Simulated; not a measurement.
# O4Bi2K2, ωPBEh: a self-consistent calculation at fixed positions

Program: an electronic-structure code (development build), plane waves with its own PAW datasets. The cell matches entry 1528047 of the Crystallography Open Database, at 1.002 times its volume per atom.

## Input

Lengths are in Å, energies in eV and positions fractional. Keys for the starting density, mixing and convergence are left out.

```yaml
crystal:
  lattice:
    - [3.915017, 3.951036, 0.0]
    - [3.915017, -3.951036, 0.0]
    - [3.418621, 0.0, -4.900475]
  atoms:
    - { symbol: O, position: [0.538, 0.906, 0.726] }
    - { symbol: O, position: [0.094, 0.462, 0.774] }
    - { symbol: O, position: [0.462, 0.094, 0.274] }
    - { symbol: O, position: [0.906, 0.538, 0.226] }
    - { symbol: Bi, position: [0.1447, 0.8553, 0.75] }
    - { symbol: Bi, position: [0.8553, 0.1447, 0.25] }
    - { symbol: K, position: [0.6166, 0.3834, 0.75] }
    - { symbol: K, position: [0.3834, 0.6166, 0.25] }
kpoints:
  mp_grid: { grid: [2, 2, 2], shift: [0, 0, 0] }
magnetization:
  spin_polarized: false
scf:
  occupations: { method: fermi_dirac }
hamiltonian:
  pseudopotentials: { kind: paw }
  xc: wpbeh
basis:
  ecutwfc: 420
```

## Result

The hybrid ran on the mesh above. Its free energy and density were then corrected to a 4×4×4 mesh, by adding the change that a PBE run showed between the two meshes.

- Free energy: -30124.2375 eV per cell, -3765.5297 eV per atom (its zero depends on the PAW datasets)
- Valence electrons: 72
- k-points at the start of the run: 6
- Spin: not polarised

Electrons near each atom are the smooth valence density's integral over a sphere (radii in Å: O 0.95, Bi 1.40, K 1.40). The spheres may overlap, only waves up to 11 Å⁻¹ are summed, and the values aren't ionic charges.

| Atom | Electrons |
|---|---|
| O 1 | 5.63 |
| O 2 | 5.63 |
| O 3 | 5.63 |
| O 4 | 5.63 |
| Bi 5 | 12.73 |
| Bi 6 | 12.73 |
| K 7 | 7.90 |
| K 8 | 7.90 |

Long-wave Fourier components of the smooth valence density, as its integral over the cell times exp(-iG·r), in electrons:

| h k l | d, Å | Re | Im |
|---|---|---|---|
| 0 1 0 | 4.984 | 1.90 | 0.00 |
| 1 0 0 | 4.984 | 1.90 | 0.00 |
| 0 1 1 | 4.686 | -14.6 | 0.00 |
| 1 0 1 | 4.686 | 14.6 | 0.00 |
| 1 -1 0 | 3.951 | -17.5 | 0.00 |
| 1 1 0 | 3.211 | 9.43 | 0.00 |
| 1 -1 1 | 3.076 | 12.4 | 0.00 |
| 1 -1 -1 | 3.076 | -12.4 | 0.00 |
| 1 1 2 | 2.910 | -11.0 | 0.00 |
| 0 1 -1 | 2.908 | 5.78 | 0.00 |
| 1 0 -1 | 2.908 | -5.78 | 0.00 |
| 0 2 1 | 2.774 | -34.6 | 0.00 |
| 2 0 1 | 2.774 | 34.6 | 0.00 |
| 0 1 2 | 2.731 | 1.16 | 0.00 |

This state isn't known to be the ground state.
